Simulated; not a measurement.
# RuCl3, a composed functional: a self-consistent calculation at fixed positions

Program: an electronic-structure code (development build), plane waves with its own PAW datasets. The cell is a known structure type with other elements put in, at an estimated volume. It was generated, and needn't be a real material.

## Input

Lengths are in Å, energies in eV and positions fractional. Keys for the starting density, mixing and convergence are left out.

```yaml
crystal:
  lattice:
    - [5.170465, 0.0, 0.0]
    - [0.0, 5.170465, 0.0]
    - [0.0, 0.0, 5.170465]
  atoms:
    - { symbol: Ru, position: [0.0, 0.0, 0.0] }
    - { symbol: Cl, position: [0.5, 0.0, 0.0] }
    - { symbol: Cl, position: [0.0, 0.5, 0.0] }
    - { symbol: Cl, position: [0.0, 0.0, 0.5] }
kpoints:
  mp_grid: { grid: [2, 2, 2], shift: [0, 0, 0] }
magnetization:
  spin_polarized: false
scf:
  occupations: { method: gaussian, width: 0.1882 }
hamiltonian:
  pseudopotentials: { kind: paw }
  xc:
    exchange: pbe
    correlation: pbe
    exx: { coeff: 0.255, omega: 0.302 }
basis:
  ecutwfc: 420
```

## Result

The hybrid ran on the mesh above. Its free energy and density were then corrected to a 4×4×4 mesh, by adding the change that a PBE run showed between the two meshes.

- Free energy: -9119.4615 eV per cell, -2279.8654 eV per atom (its zero depends on the PAW datasets)
- Valence electrons: 37
- k-points at the start of the run: 4
- Spin: not polarised

Electrons near each atom are the smooth valence density's integral over a sphere (radii in Å: Ru 1.40, Cl 1.28). The spheres may overlap, only waves up to 11 Å⁻¹ are summed, and the values aren't ionic charges.

| Atom | Electrons |
|---|---|
| Ru 1 | 14.45 |
| Cl 2 | 6.11 |
| Cl 3 | 6.11 |
| Cl 4 | 6.11 |

Long-wave Fourier components of the smooth valence density, as the integral over the cell of the density times exp(-iG·r), in electrons:

| h k l | d, Å | Re | Im |
|---|---|---|---|
| 0 0 1 | 5.170 | 18.4 | 0.00 |
| 0 1 0 | 5.170 | 18.4 | 0.00 |
| 1 0 0 | 5.170 | 18.4 | 0.00 |
| 0 1 1 | 3.656 | 6.57 | 0.00 |
| 0 1 -1 | 3.656 | 6.57 | 0.00 |
| 1 0 1 | 3.656 | 6.57 | 0.00 |
| 1 0 -1 | 3.656 | 6.57 | 0.00 |
| 1 1 0 | 3.656 | 6.57 | 0.00 |
| 1 -1 0 | 3.656 | 6.57 | 0.00 |
| 1 1 1 | 2.985 | -0.81 | 0.00 |
| 1 1 -1 | 2.985 | -0.81 | 0.00 |
| 1 -1 1 | 2.985 | -0.81 | 0.00 |
| 1 -1 -1 | 2.985 | -0.81 | 0.00 |
| 0 0 2 | 2.585 | 16.3 | 0.00 |

This state isn't known to be the ground state.
